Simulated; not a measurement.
# Cu2Cd2F8, PBE: a self-consistent calculation at fixed positions

Program: an electronic-structure code (development build), plane waves with its own PAW datasets. The cell is a crystal's, with a point defect. It was generated, and needn't be a real material.

## Input

Lengths are in Å, energies in eV and positions fractional. Keys for the starting density, mixing and convergence are left out.

```yaml
crystal:
  lattice:
    - [-0.043537, 5.349274, 0.071818]
    - [5.413188, -0.043537, -0.0364]
    - [2.720078, 2.583314, -5.241329]
  atoms:
    - { symbol: Cu, position: [0.265125, 0.267786, 0.494495] }
    - { symbol: Cd, position: [0.735297, 0.740259, 0.516865] }
    - { symbol: Cd, position: [0.520535, 0.045884, 0.983018] }
    - { symbol: Cu, position: [0.000441, 0.488076, 0.98702] }
    - { symbol: F, position: [0.791515, 0.307475, 0.736158] }
    - { symbol: F, position: [0.274395, 0.433614, 0.74756] }
    - { symbol: F, position: [0.44461, 0.929322, 0.774976] }
    - { symbol: F, position: [0.971492, 0.804437, 0.739048] }
    - { symbol: F, position: [0.700605, 0.569535, 0.241156] }
    - { symbol: F, position: [0.187613, 0.708216, 0.258595] }
    - { symbol: F, position: [0.050175, 0.18206, 0.256401] }
    - { symbol: F, position: [0.54509, 0.048201, 0.299248] }
kpoints:
  mp_grid: { grid: [4, 4, 4], shift: [0.0, 0.5, 0.0] }
magnetization:
  spin_polarized: false
scf:
  occupations: { method: fermi_dirac }
  lower_state_search: "off"
hamiltonian:
  pseudopotentials: { kind: paw }
  xc: pbe
basis:
  ecutwfc: 420
```

## Result

- Free energy: -36221.2551 eV per cell, -3018.4379 eV per atom (its zero depends on the PAW datasets)
- Energy extrapolated to zero smearing: -36221.1311 eV per cell
- Valence electrons: 134
- k-points at the start of the run: 32
- Spin: not polarised

Electrons near each atom are the smooth valence density's integral over a sphere (radii in Å: Cu 1.40, Cd 1.40, F 0.96). The spheres may overlap, only waves up to 11 Å⁻¹ are summed, and the values aren't ionic charges.

| Atom | Electrons |
|---|---|
| Cu 1 | 17.85 |
| Cd 2 | 18.50 |
| Cd 3 | 19.89 |
| Cu 4 | 19.09 |
| F 5 | 6.92 |
| F 6 | 6.71 |
| F 7 | 6.76 |
| F 8 | 6.68 |
| F 9 | 6.65 |
| F 10 | 6.67 |
| F 11 | 6.66 |
| F 12 | 6.70 |

Long-wave Fourier components of the smooth valence density, as its integral over the cell times exp(-iG·r), in electrons:

| h k l | d, Å | Re | Im |
|---|---|---|---|
| 0 0 1 | 5.257 | -2.46 | 4.52 |
| 0 1 1 | 4.838 | 0.37 | -5.59 |
| 1 0 0 | 4.818 | -1.59 | 0.79 |
| 0 1 0 | 4.787 | -2.37 | -4.53 |
| 1 0 1 | 4.716 | 1.73 | 1.34 |
| 1 -1 0 | 3.834 | -9.53 | -1.56 |
| 1 1 1 | 3.774 | -8.32 | -1.74 |
| 1 -1 -1 | 3.141 | -54.6 | 2.00 |
| 1 1 0 | 3.080 | -55.0 | 4.46 |
| 1 -1 1 | 3.057 | -54.9 | -5.20 |
| 1 1 2 | 3.052 | -56.8 | -0.67 |
| 1 0 -1 | 2.968 | 4.82 | 2.27 |
| 0 1 2 | 2.960 | 1.01 | -1.57 |
| 0 1 -1 | 2.925 | 0.40 | -1.80 |

This state isn't known to be the ground state.
